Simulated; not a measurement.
# C4O4, Hartree-Fock: a self-consistent calculation at fixed positions

Program: an electronic-structure code (development build), plane waves with its own PAW datasets. The cell is strained, with displaced atoms. It was generated, and needn't be a real material.

## Input

Lengths are in Å, energies in eV and positions fractional. Keys for the starting density, mixing and convergence are left out.

```yaml
crystal:
  lattice:
    - [5.55205061, -0.02968277, -0.00214528]
    - [-0.02968277, 5.58117674, 0.04137632]
    - [-0.00214528, 0.04137632, 5.54182215]
  atoms:
    - { symbol: C, position: [0.95743515, 0.96340854, 0.95798168] }
    - { symbol: C, position: [0.53797713, 0.04324165, 0.459305] }
    - { symbol: C, position: [0.45981675, 0.54498699, 0.04142449] }
    - { symbol: C, position: [0.0453713, 0.45767615, 0.54212388] }
    - { symbol: O, position: [0.06515534, 0.06268656, 0.06073037] }
    - { symbol: O, position: [0.42636874, 0.93018972, 0.56852542] }
    - { symbol: O, position: [0.56622415, 0.42866974, 0.93180529] }
    - { symbol: O, position: [0.93542735, 0.56057053, 0.43386879] }
kpoints:
  mp_grid: { grid: [2, 2, 2], shift: [0, 0, 0] }
magnetization:
  spin_polarized: false
scf:
  occupations: { method: fermi_dirac }
hamiltonian:
  pseudopotentials: { kind: paw }
  xc: hf
basis:
  ecutwfc: 420
```

## Result

The hybrid ran on the mesh above. Its free energy and density were then corrected to a 3×3×3 mesh, by adding the change that a PBE run showed between the two meshes.

- Free energy: -3215.1893 eV per cell, -401.8987 eV per atom (its zero depends on the PAW datasets)
- Valence electrons: 40
- k-points at the start of the run: 8
- Spin: not polarised

Electrons near each atom are the smooth valence density's integral over a sphere (radii in Å: C 1.06, O 0.95). The spheres may overlap, only waves up to 11 Å⁻¹ are summed, and the values aren't ionic charges.

| Atom | Electrons |
|---|---|
| C 1 | 5.55 |
| C 2 | 5.10 |
| C 3 | 5.01 |
| C 4 | 5.32 |
| O 5 | 6.35 |
| O 6 | 6.21 |
| O 7 | 6.18 |
| O 8 | 6.28 |

Long-wave Fourier components of the smooth valence density, as its integral over the cell times exp(-iG·r), in electrons:

| h k l | d, Å | Re | Im |
|---|---|---|---|
| 0 1 0 | 5.580 | 0.05 | -0.19 |
| 1 0 0 | 5.552 | 0.11 | -0.33 |
| 0 0 1 | 5.541 | 0.08 | 0.39 |
| 0 1 1 | 3.962 | 0.50 | -4.31 |
| 1 -1 0 | 3.957 | -0.24 | -4.57 |
| 1 0 -1 | 3.923 | -0.15 | 4.85 |
| 1 0 1 | 3.921 | 0.15 | -4.05 |
| 1 1 0 | 3.915 | 0.39 | -4.71 |
| 0 1 -1 | 3.903 | 0.33 | -4.68 |
| 1 -1 -1 | 3.237 | 22.2 | 0.62 |
| 1 1 1 | 3.213 | 22.2 | 1.33 |
| 1 -1 1 | 3.204 | 22.2 | -0.72 |
| 1 1 -1 | 3.183 | 21.8 | -0.67 |
| 0 2 0 | 2.790 | 17.9 | 0.46 |

This state isn't known to be the ground state.
